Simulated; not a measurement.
# F6NbLaBa2, r2SCAN: a self-consistent calculation at fixed positions

Program: an electronic-structure code (development build), plane waves with its own PAW datasets. The cell is a known structure type with other elements put in, at an estimated volume. It was generated, and needn't be a real material.

## Input

Lengths are in Å, energies in eV and positions fractional. Keys for the starting density, mixing and convergence are left out.

```yaml
crystal:
  lattice:
    - [3.15741, 3.156944, 4.459106]
    - [3.15741, -3.156944, 4.459106]
    - [3.21158, 3.156944, -4.459106]
  atoms:
    - { symbol: F, position: [0.28, 0.582, 0.302] }
    - { symbol: F, position: [0.72, 0.418, 0.698] }
    - { symbol: Nb, position: [0.5, 0.5, 0.0] }
    - { symbol: La, position: [0.0, 0.5, 0.5] }
    - { symbol: Ba, position: [0.7516, 0.9953, 0.2437] }
    - { symbol: Ba, position: [0.2484, 0.0047, 0.7563] }
    - { symbol: F, position: [0.271, 0.963, 0.192] }
    - { symbol: F, position: [0.229, 0.537, 0.808] }
    - { symbol: F, position: [0.729, 0.037, 0.808] }
    - { symbol: F, position: [0.771, 0.463, 0.192] }
kpoints:
  mp_grid: { grid: [4, 4, 4], shift: [0.0, 0.0, 0.0] }
magnetization:
  spin_polarized: false
scf:
  occupations: { method: fermi_dirac }
  lower_state_search: "off"
hamiltonian:
  pseudopotentials: { kind: paw }
  xc: r2scan
basis:
  ecutwfc: 500
```

## Result

- Free energy: -27624.1783 eV per cell, -2762.4178 eV per atom (its zero depends on the PAW datasets)
- Energy extrapolated to zero smearing: -27623.9947 eV per cell
- Valence electrons: 86
- k-points at the start of the run: 24
- Spin: not polarised

Electrons near each atom are the smooth valence density's integral over a sphere (radii in Å: F 0.96, Nb 1.40, La 1.40, Ba 1.40). The spheres may overlap, only waves up to 11 Å⁻¹ are summed, and the values aren't ionic charges.

| Atom | Electrons |
|---|---|
| F 1 | 6.78 |
| F 2 | 6.78 |
| Nb 3 | 11.77 |
| La 4 | 8.35 |
| Ba 5 | 7.40 |
| Ba 6 | 7.40 |
| F 7 | 6.76 |
| F 8 | 6.76 |
| F 9 | 6.76 |
| F 10 | 6.76 |

Long-wave Fourier components of the smooth valence density, as its integral over the cell times exp(-iG·r), in electrons:

| h k l | d, Å | Re | Im |
|---|---|---|---|
| 0 0 1 | 5.198 | 8.29 | 0.00 |
| 1 1 0 | 5.168 | 13.2 | 0.00 |
| 0 1 -1 | 5.153 | -5.00 | 0.00 |
| 1 0 0 | 5.153 | -5.00 | 0.00 |
| 0 1 0 | 4.484 | -15.4 | 0.00 |
| 1 0 1 | 4.484 | -15.4 | 0.00 |
| 1 1 -1 | 4.459 | 17.1 | 0.00 |
| 1 1 1 | 3.184 | 4.90 | 0.00 |
| 0 1 -2 | 3.169 | -8.00 | 0.00 |
| 1 0 -1 | 3.169 | -8.00 | 0.00 |
| 1 -1 1 | 3.157 | 7.97 | 0.00 |
| 1 2 -1 | 3.155 | -11.9 | 0.00 |
| 2 1 0 | 3.155 | -11.9 | 0.00 |
| 0 1 1 | 2.713 | 5.33 | 0.00 |

This state isn't known to be the ground state.
